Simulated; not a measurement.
# Cl8Na4Mn2, r2SCAN: a self-consistent calculation at fixed positions

Program: an electronic-structure code (development build), plane waves with its own PAW datasets. The cell is strained, with displaced atoms. It was generated, and needn't be a real material.

## Input

Lengths are in Å, energies in eV and positions fractional. Keys for the starting density, mixing and convergence are left out.

```yaml
crystal:
  lattice:
    - [6.975799, 0.050463, 0.113024]
    - [0.086362, 11.936281, 0.256212]
    - [0.062954, 0.083388, 3.901417]
  atoms:
    - { symbol: Cl, position: [0.126317, 0.198519, 0.048591] }
    - { symbol: Cl, position: [0.891095, 0.801053, 0.022538] }
    - { symbol: Cl, position: [0.588365, 0.306379, 0.947875] }
    - { symbol: Cl, position: [0.384025, 0.694846, 0.003487] }
    - { symbol: Na, position: [0.406854, 0.175498, 0.459447] }
    - { symbol: Na, position: [0.575506, 0.817747, 0.505925] }
    - { symbol: Na, position: [0.900392, 0.320642, 0.509348] }
    - { symbol: Na, position: [0.0943, 0.686759, 0.566376] }
    - { symbol: Mn, position: [0.991748, 0.013004, 0.041615] }
    - { symbol: Mn, position: [0.467326, 0.51108, 0.011003] }
    - { symbol: Cl, position: [0.201047, 0.961967, 0.509239] }
    - { symbol: Cl, position: [0.760165, 0.055352, 0.507902] }
    - { symbol: Cl, position: [0.733607, 0.546402, 0.587893] }
    - { symbol: Cl, position: [0.251603, 0.430154, 0.508972] }
kpoints:
  mp_grid: { grid: [3, 2, 5], shift: [0.5, 0.5, 0.5] }
magnetization:
  spin_polarized: false
scf:
  occupations: { method: fermi_dirac }
  lower_state_search: "off"
hamiltonian:
  pseudopotentials: { kind: paw }
  xc: r2scan
basis:
  ecutwfc: 500
```

## Result

- Free energy: -22448.4884 eV per cell, -1603.4635 eV per atom (its zero depends on the PAW datasets)
- Energy extrapolated to zero smearing: -22448.2476 eV per cell
- Valence electrons: 122
- k-points at the start of the run: 15
- Spin: not polarised

Electrons near each atom are the smooth valence density's integral over a sphere (radii in Å: Cl 1.28, Na 1.40, Mn 1.40). The spheres may overlap, only waves up to 11 Å⁻¹ are summed, and the values aren't ionic charges.

| Atom | Electrons |
|---|---|
| Cl 1 | 6.27 |
| Cl 2 | 6.24 |
| Cl 3 | 6.25 |
| Cl 4 | 6.32 |
| Na 5 | 8.26 |
| Na 6 | 8.18 |
| Na 7 | 8.21 |
| Na 8 | 8.22 |
| Mn 9 | 14.04 |
| Mn 10 | 14.02 |
| Cl 11 | 6.24 |
| Cl 12 | 6.22 |
| Cl 13 | 6.20 |
| Cl 14 | 6.20 |

Long-wave Fourier components of the smooth valence density, as its integral over the cell times exp(-iG·r), in electrons:

| h k l | d, Å | Re | Im |
|---|---|---|---|
| 0 1 0 | 11.927 | 0.34 | -1.50 |
| 1 0 0 | 6.973 | 0.47 | -3.69 |
| 1 1 0 | 6.055 | 23.4 | 1.46 |
| 1 -1 0 | 5.984 | 24.4 | 3.51 |
| 0 2 0 | 5.964 | 5.48 | -3.68 |
| 1 2 0 | 4.562 | -6.90 | 0.54 |
| 1 -2 0 | 4.502 | 9.93 | -0.63 |
| 0 3 0 | 3.976 | 1.74 | -4.36 |
| 0 0 1 | 3.897 | -4.93 | 0.54 |
| 0 1 1 | 3.752 | -6.12 | -5.76 |
| 0 1 -1 | 3.659 | 2.21 | 8.97 |
| 2 0 0 | 3.486 | 20.0 | 4.15 |
| 1 3 0 | 3.474 | 33.8 | -3.82 |
| 1 0 1 | 3.449 | -3.83 | -2.94 |

This state isn't known to be the ground state.
